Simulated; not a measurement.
# Mg3Au3Gd3, PBE +U: a self-consistent calculation at fixed positions

Program: an electronic-structure code (development build), plane waves with its own PAW datasets. The cell is strained, with displaced atoms. It was generated, and needn't be a real material.

## Input

Lengths are in Å, energies in eV and positions fractional. Keys for the starting density, mixing and convergence are left out.

```yaml
crystal:
  lattice:
    - [3.881358, 6.048914, 0.104763]
    - [-3.718182, 5.954705, 0.184544]
    - [-0.043536, 0.091149, 4.094943]
  atoms:
    - { symbol: Mg, position: [0.763008, 0.204067, 0.493802] }
    - { symbol: Mg, position: [0.336806, 0.945349, 0.48256] }
    - { symbol: Mg, position: [0.05531, 0.726585, 0.543508] }
    - { symbol: Au, position: [0.977954, 0.955852, 0.972877] }
    - { symbol: Au, position: [0.341122, 0.337638, 0.522433] }
    - { symbol: Au, position: [0.69845, 0.641027, 0.56185] }
    - { symbol: Gd, position: [0.407197, 0.566918, 0.036053], spin: 7.0 }
    - { symbol: Gd, position: [0.581132, 0.001404, 0.028529], spin: 7.0 }
    - { symbol: Gd, position: [0.990512, 0.451646, 0.993848], spin: 7.0 }
kpoints:
  mp_grid: { grid: [3, 3, 5], shift: [0.0, 0.0, 0.5] }
magnetization:
  spin_polarized: true
scf:
  occupations: { method: fermi_dirac, width: 0.0195 }
hamiltonian:
  pseudopotentials: { kind: paw }
  xc: pbe
  hubbard:
    sites: [{ species: Gd, l: f, u_eff: 3.73 }]
    projectors: all-electron-ortho-atomic
basis:
  ecutwfc: 420
```

## Result

- Free energy: -73217.9161 eV per cell, -8135.3240 eV per atom (its zero depends on the PAW datasets)
- Energy extrapolated to zero smearing: -73217.9117 eV per cell
- Valence electrons: 141
- k-points at the start of the run: 23
- Spin: collinear
- Total spin moment of the cell: about 23.0 μB

Electrons near each atom are the smooth valence density's integral over a sphere (radii in Å: Mg 1.40, Au 1.40, Gd 1.40). The spheres may overlap, only waves up to 11 Å⁻¹ are summed, and the values aren't ionic charges. The spin moments are the program's own, from other spheres that don't overlap.

| Atom | Electrons | Spin moment, μB |
|---|---|---|
| Mg 1 | 9.15 | 0.02 |
| Mg 2 | 9.21 | 0.04 |
| Mg 3 | 9.55 | 0.01 |
| Au 4 | 18.06 | 0.01 |
| Au 5 | 18.13 | 0.03 |
| Au 6 | 18.08 | 0.03 |
| Gd 7 | 15.88 | 7.08 |
| Gd 8 | 15.90 | 7.10 |
| Gd 9 | 15.83 | 7.08 |

Long-wave Fourier components of the smooth valence density, as its integral over the cell times exp(-iG·r), in electrons:

| h k l | d, Å | Re | Im |
|---|---|---|---|
| 1 0 0 | 6.496 | -4.29 | 2.34 |
| 0 1 0 | 6.341 | -6.98 | 8.24 |
| 1 1 0 | 5.996 | -4.57 | 14.2 |
| 0 0 1 | 4.091 | 1.00 | 6.32 |
| 1 -1 0 | 3.798 | 7.33 | 3.25 |
| 2 1 0 | 3.577 | 21.7 | -1.51 |
| 0 1 1 | 3.507 | 5.12 | 0.53 |
| 1 2 0 | 3.499 | 21.2 | 11.0 |
| 1 0 1 | 3.472 | 8.62 | 9.05 |
| 1 1 1 | 3.455 | 7.46 | 3.54 |
| 1 0 -1 | 3.452 | 15.9 | -3.82 |
| 0 1 -1 | 3.372 | 12.3 | 6.88 |
| 1 1 -1 | 3.308 | 6.26 | 7.83 |
| 2 0 0 | 3.248 | 13.1 | 12.4 |

This state isn't known to be the ground state.
